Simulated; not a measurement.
# Ba2BiSbO6, a composed functional: a self-consistent calculation at fixed positions

Program: an electronic-structure code (development build), plane waves with its own PAW datasets. The cell is strained, with displaced atoms. It was generated, and needn't be a real material.

## Input

Lengths are in Å, energies in eV and positions fractional. Keys for the starting density, mixing and convergence are left out.

```yaml
crystal:
  lattice:
    - [-0.026404, 6.189251, -0.055439]
    - [3.076584, -3.14705, 4.422021]
    - [3.100982, 3.12043, -4.434952]
  atoms:
    - { symbol: Ba, position: [0.242125, 0.72534, 0.239696] }
    - { symbol: Ba, position: [0.732092, 0.235113, 0.777066] }
    - { symbol: Bi, position: [0.033574, 0.982216, 0.965004] }
    - { symbol: Sb, position: [0.463641, 0.457942, 0.466954] }
    - { symbol: O, position: [0.336546, 0.334767, 0.784273] }
    - { symbol: O, position: [0.735802, 0.665852, 0.214603] }
    - { symbol: O, position: [0.242381, 0.231759, 0.243653] }
    - { symbol: O, position: [0.263212, 0.779453, 0.7394] }
    - { symbol: O, position: [0.782193, 0.760655, 0.71634] }
    - { symbol: O, position: [0.706849, 0.274801, 0.29602] }
kpoints:
  mp_grid: { grid: [4, 4, 4], shift: [0.5, 0.0, 0.5] }
magnetization:
  spin_polarized: false
scf:
  occupations: { method: gaussian, width: 0.2974 }
  lower_state_search: "off"
hamiltonian:
  pseudopotentials: { kind: paw }
  xc: { exchange: { rpbe: 0.77, rpw86: 0.23 }, correlation: pbe }
basis:
  ecutwfc: 420
```

## Result

- Free energy: -34293.3943 eV per cell, -3429.3394 eV per atom (its zero depends on the PAW datasets)
- Energy extrapolated to zero smearing: -34293.3894 eV per cell
- Valence electrons: 86
- k-points at the start of the run: 32
- Spin: not polarised

Electrons near each atom are the smooth valence density's integral over a sphere (radii in Å: Ba 1.40, Bi 1.40, Sb 1.40, O 0.95). The spheres may overlap, only waves up to 11 Å⁻¹ are summed, and the values aren't ionic charges.

| Atom | Electrons |
|---|---|
| Ba 1 | 7.34 |
| Ba 2 | 7.36 |
| Bi 3 | 13.10 |
| Sb 4 | 13.58 |
| O 5 | 5.62 |
| O 6 | 5.64 |
| O 7 | 5.75 |
| O 8 | 5.75 |
| O 9 | 5.58 |
| O 10 | 5.70 |

Long-wave Fourier components of the smooth valence density, as the integral over the cell of the density times exp(-iG·r), in electrons:

| h k l | d, Å | Re | Im |
|---|---|---|---|
| 1 -1 1 | 5.105 | -1.32 | -2.93 |
| 0 0 1 | 5.075 | 0.65 | 0.06 |
| 0 1 0 | 5.037 | -4.91 | -1.82 |
| 1 0 0 | 5.020 | -4.69 | -4.31 |
| 0 1 -1 | 4.400 | 21.2 | -4.22 |
| 1 -1 0 | 4.391 | 20.4 | -9.44 |
| 1 0 1 | 4.353 | 18.2 | 1.67 |
| 1 -1 2 | 3.123 | 14.7 | 4.19 |
| 1 -2 1 | 3.119 | 16.6 | -5.30 |
| 1 0 -1 | 3.097 | 14.7 | -3.68 |
| 2 -1 1 | 3.094 | 12.9 | -4.62 |
| 0 1 1 | 3.089 | 11.5 | 8.33 |
| 1 1 0 | 3.067 | 16.9 | 6.08 |
| 1 -2 2 | 2.669 | 2.06 | -1.54 |

This state isn't known to be the ground state.
